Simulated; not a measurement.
# NC2H6, PBE: a self-consistent calculation at fixed positions

Program: an electronic-structure code (development build), plane waves with its own PAW datasets. The system is an isolated atom, molecule or cluster in a periodic box.

## Input

Lengths are in Å, energies in eV and positions fractional. Keys for the starting density, mixing and convergence are left out.

```yaml
crystal:
  lattice:
    - [12.142387, 0.0, 0.0]
    - [0.0, 12.633852, 0.0]
    - [0.0, 0.0, 12.707761]
  atoms:
    - { symbol: "N", position: [0.540734646, 0.538536498, 0.570158445], spin: 0.0 }
    - { symbol: C, position: [0.475552669, 0.534717668, 0.476952765], spin: 0.0 }
    - { symbol: C, position: [0.529163872, 0.461625076, 0.38777376], spin: 1.0 }
    - { symbol: H, position: [0.522092274, 0.479159455, 0.615353092], spin: 0.0 }
    - { symbol: H, position: [0.516505372, 0.611501533, 0.603883441], spin: 0.0 }
    - { symbol: H, position: [0.391810595, 0.510419072, 0.488909806], spin: 0.0 }
    - { symbol: H, position: [0.46610868, 0.613829687, 0.444821583], spin: 0.0 }
    - { symbol: H, position: [0.608189405, 0.488610958, 0.384646908], spin: 0.0 }
    - { symbol: H, position: [0.521099858, 0.386170313, 0.419502599], spin: 0.0 }
kpoints:
  mp_grid: { grid: [1, 1, 1], shift: [0.0, 0.0, 0.0] }
magnetization:
  spin_polarized: true
scf:
  occupations: { method: gaussian, width: 0.0599 }
hamiltonian:
  pseudopotentials: { kind: paw }
  xc: pbe
basis:
  ecutwfc: 420
```

## Result

- Free energy: -979.5356 eV per cell, -108.8373 eV per atom (its zero depends on the PAW datasets)
- Energy extrapolated to zero smearing: -979.5356 eV per cell
- Valence electrons: 19
- k-points at the start of the run: 1
- Spin: collinear
- Total spin moment of the cell: about 1.0 μB

Electrons near each atom are the smooth valence density's integral over a sphere (radii in Å: N 1.02, C 1.06, H 0.66). The spheres may overlap, only waves up to 11 Å⁻¹ are summed, and the values aren't ionic charges. The spin moments are the program's own, from other spheres that don't overlap.

| Atom | Electrons | Spin moment, μB |
|---|---|---|
| N 1 | 5.51 | 0.01 |
| C 2 | 4.75 | 0.00 |
| C 3 | 4.27 | 0.15 |
| H 4 | 1.06 | 0.00 |
| H 5 | 0.89 | 0.00 |
| H 6 | 0.92 | 0.00 |
| H 7 | 0.90 | 0.00 |
| H 8 | 0.97 | 0.00 |
| H 9 | 0.94 | 0.00 |

Long-wave Fourier components of the smooth valence density, as its integral over the cell times exp(-iG·r), in electrons:

| h k l | d, Å | Re | Im |
|---|---|---|---|
| 0 0 1 | 12.708 | -16.2 | -1.36 |
| 0 1 0 | 12.634 | -17.5 | 1.56 |
| 1 0 0 | 12.142 | -17.6 | 1.60 |
| 0 1 1 | 8.960 | 13.5 | -0.40 |
| 0 1 -1 | 8.960 | 16.3 | -2.81 |
| 1 0 1 | 8.779 | 15.0 | 0.11 |
| 1 0 -1 | 8.779 | 15.0 | -2.27 |
| 1 1 0 | 8.755 | 16.4 | -2.98 |
| 1 -1 0 | 8.755 | 16.0 | -0.04 |
| 1 1 1 | 7.209 | -12.7 | 1.09 |
| 1 1 -1 | 7.209 | -15.3 | 3.96 |
| 1 -1 1 | 7.209 | -14.9 | -1.14 |
| 1 -1 -1 | 7.209 | -12.3 | 0.16 |
| 0 0 2 | 6.354 | 9.40 | 1.62 |

This state isn't known to be the ground state.
